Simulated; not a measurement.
# Ga3H3Sn3Ba3O4K4Ag4, a composed functional: a self-consistent calculation at fixed positions

Program: an electronic-structure code (development build), plane waves with its own PAW datasets. The cell is a stack of two films. It was generated, and needn't be a real material.

## Input

Lengths are in Å, energies in eV and positions fractional. Keys for the starting density, mixing and convergence are left out.

```yaml
crystal:
  lattice:
    - [7.158174, 0.198315, -0.110672]
    - [-1.567697, 4.671338, -0.039974]
    - [-0.257484, -0.238806, 17.52387]
  atoms:
    - { symbol: Ga, position: [0.163176, 0.734472, 0.057658] }
    - { symbol: Ga, position: [0.830406, 0.030027, 0.220392] }
    - { symbol: Ga, position: [0.462262, 0.376515, 0.388035] }
    - { symbol: H, position: [0.379762, 0.826482, 0.105806] }
    - { symbol: H, position: [0.017905, 0.145512, 0.279394] }
    - { symbol: H, position: [0.666414, 0.441215, 0.457509] }
    - { symbol: Sn, position: [0.978257, 0.103236, 0.083244] }
    - { symbol: Sn, position: [0.645292, 0.460947, 0.262399] }
    - { symbol: Sn, position: [0.24653, 0.764056, 0.422725] }
    - { symbol: Ba, position: [0.555215, 0.396093, 0.065016] }
    - { symbol: Ba, position: [0.195857, 0.724793, 0.238539] }
    - { symbol: Ba, position: [0.859837, 0.044506, 0.412819] }
    - { symbol: O, position: [0.670031, 0.232575, 0.777498] }
    - { symbol: O, position: [0.291074, 0.512475, 0.769831] }
    - { symbol: O, position: [0.30895, 0.066835, 0.59582] }
    - { symbol: O, position: [0.669638, 0.682381, 0.594815] }
    - { symbol: K, position: [0.676438, 0.711132, 0.771764] }
    - { symbol: K, position: [0.269694, 0.022094, 0.762235] }
    - { symbol: K, position: [0.295029, 0.508347, 0.592003] }
    - { symbol: K, position: [0.663169, 0.211991, 0.609768] }
    - { symbol: Ag, position: [0.974208, 0.383706, 0.786374] }
    - { symbol: Ag, position: [0.259725, 0.530229, 0.907831] }
    - { symbol: Ag, position: [0.994282, 0.862494, 0.588314] }
    - { symbol: Ag, position: [0.675869, 0.238699, 0.91797] }
kpoints:
  mp_grid: { grid: [3, 4, 1], shift: [0.5, 0.0, 0.0] }
magnetization:
  spin_polarized: false
scf:
  occupations: { method: fermi_dirac }
  lower_state_search: "off"
hamiltonian:
  pseudopotentials: { kind: paw }
  xc: { exchange: { slater: 0.67, b88: 0.33 }, correlation: pbe }
basis:
  ecutwfc: 420
```

## Result

- Free energy: -84364.6688 eV per cell, -3515.1945 eV per atom (its zero depends on the PAW datasets)
- Energy extrapolated to zero smearing: -84364.5536 eV per cell
- Valence electrons: 250
- k-points at the start of the run: 7
- Spin: not polarised

Electrons near each atom are the smooth valence density's integral over a sphere (radii in Å: Ga 1.40, H 0.66, Sn 1.40, Ba 1.40, O 0.95, K 1.40, Ag 1.40). The spheres may overlap, only waves up to 11 Å⁻¹ are summed, and the values aren't ionic charges.

| Atom | Electrons |
|---|---|
| Ga 1 | 12.01 |
| Ga 2 | 12.09 |
| Ga 3 | 11.94 |
| H 4 | 0.62 |
| H 5 | 0.64 |
| H 6 | 0.56 |
| Sn 7 | 12.26 |
| Sn 8 | 12.27 |
| Sn 9 | 12.15 |
| Ba 10 | 7.33 |
| Ba 11 | 7.35 |
| Ba 12 | 7.33 |
| O 13 | 5.47 |
| O 14 | 5.44 |
| O 15 | 5.45 |
| O 16 | 5.42 |
| K 17 | 7.95 |
| K 18 | 7.93 |
| K 19 | 8.01 |
| K 20 | 7.98 |
| Ag 21 | 18.09 |
| Ag 22 | 17.84 |
| Ag 23 | 17.96 |
| Ag 24 | 17.84 |

Long-wave Fourier components of the smooth valence density, as its integral over the cell times exp(-iG·r), in electrons:

| h k l | d, Å | Re | Im |
|---|---|---|---|
| 0 0 1 | 17.513 | 4.13 | 21.5 |
| 0 0 2 | 8.757 | -7.62 | 5.06 |
| 1 0 0 | 6.846 | 11.0 | -2.94 |
| 1 0 -1 | 6.457 | -1.38 | -1.85 |
| 1 0 1 | 6.298 | 11.6 | 7.02 |
| 0 0 3 | 5.838 | -6.11 | 8.01 |
| 1 0 -2 | 5.492 | -7.16 | 3.65 |
| 1 0 2 | 5.299 | 2.27 | -47.9 |
| 0 1 0 | 4.712 | -17.1 | -10.9 |
| 0 1 -1 | 4.580 | -26.4 | -6.36 |
| 1 -1 0 | 4.552 | -11.8 | -0.05 |
| 1 0 -3 | 4.525 | 5.14 | 6.53 |
| 0 1 1 | 4.520 | -4.19 | -35.8 |
| 1 -1 1 | 4.407 | -33.9 | 3.00 |

This state isn't known to be the ground state.
